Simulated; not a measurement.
# S4Sc4, a composed functional: a self-consistent calculation at fixed positions

Program: an electronic-structure code (development build), plane waves with its own PAW datasets. The cell is a known structure type with other elements put in, at an estimated volume. It was generated, and needn't be a real material.

## Input

Lengths are in Å, energies in eV and positions fractional. Keys for the starting density, mixing and convergence are left out.

```yaml
crystal:
  lattice:
    - [3.782421, 0.0, 0.0]
    - [-1.89121, 3.275673, 0.0]
    - [0.0, 0.0, 12.557907]
  atoms:
    - { symbol: S, position: [0.3333, 0.6667, 0.25] }
    - { symbol: S, position: [0.6666, 0.3333, 0.75] }
    - { symbol: S, position: [0.0, 0.0, 0.0] }
    - { symbol: S, position: [0.0, 0.0, 0.5] }
    - { symbol: Sc, position: [0.3333, 0.6667, 0.6183] }
    - { symbol: Sc, position: [0.6666, 0.3333, 0.1183] }
    - { symbol: Sc, position: [0.3333, 0.6667, 0.8817] }
    - { symbol: Sc, position: [0.6667, 0.3334, 0.3817] }
kpoints:
  mp_grid: { grid: [6, 6, 2], shift: [0.0, 0.0, 0.0] }
magnetization:
  spin_polarized: false
scf:
  occupations: { method: fermi_dirac }
  lower_state_search: "off"
hamiltonian:
  pseudopotentials: { kind: paw }
  xc: { exchange: { b88: 0.19, rpbe: 0.81 }, correlation: pbe }
basis:
  ecutwfc: 420
```

## Result

- Free energy: -12197.9444 eV per cell, -1524.7430 eV per atom (its zero depends on the PAW datasets)
- Energy extrapolated to zero smearing: -12197.8876 eV per cell
- Valence electrons: 68
- k-points at the start of the run: 40
- Spin: not polarised

Electrons near each atom are the smooth valence density's integral over a sphere (radii in Å: S 1.32, Sc 1.40). The spheres may overlap, only waves up to 11 Å⁻¹ are summed, and the values aren't ionic charges.

| Atom | Electrons |
|---|---|
| S 1 | 5.41 |
| S 2 | 5.41 |
| S 3 | 5.51 |
| S 4 | 5.51 |
| Sc 5 | 9.54 |
| Sc 6 | 9.54 |
| Sc 7 | 9.54 |
| Sc 8 | 9.54 |

Long-wave Fourier components of the smooth valence density, as the integral over the cell of the density times exp(-iG·r), in electrons:

| h k l | d, Å | Re | Im |
|---|---|---|---|
| 0 0 2 | 6.279 | 3.14 | 0.00 |
| 0 1 0 | 3.276 | -10.5 | 0.00 |
| 1 0 0 | 3.276 | -10.5 | 0.00 |
| 1 -1 0 | 3.276 | -10.5 | -0.01 |
| 0 1 1 | 3.170 | -10.5 | 0.00 |
| 0 1 -1 | 3.170 | 10.5 | 0.00 |
| 1 0 1 | 3.170 | 10.5 | 0.00 |
| 1 0 -1 | 3.170 | -10.5 | 0.00 |
| 1 -1 1 | 3.170 | -10.5 | 0.00 |
| 1 -1 -1 | 3.170 | 10.5 | 0.00 |
| 0 0 4 | 3.139 | -14.3 | 0.00 |
| 0 1 2 | 2.904 | 6.44 | 0.00 |
| 0 1 -2 | 2.904 | 6.45 | 0.00 |
| 1 0 2 | 2.904 | 6.45 | 0.00 |

This state isn't known to be the ground state.
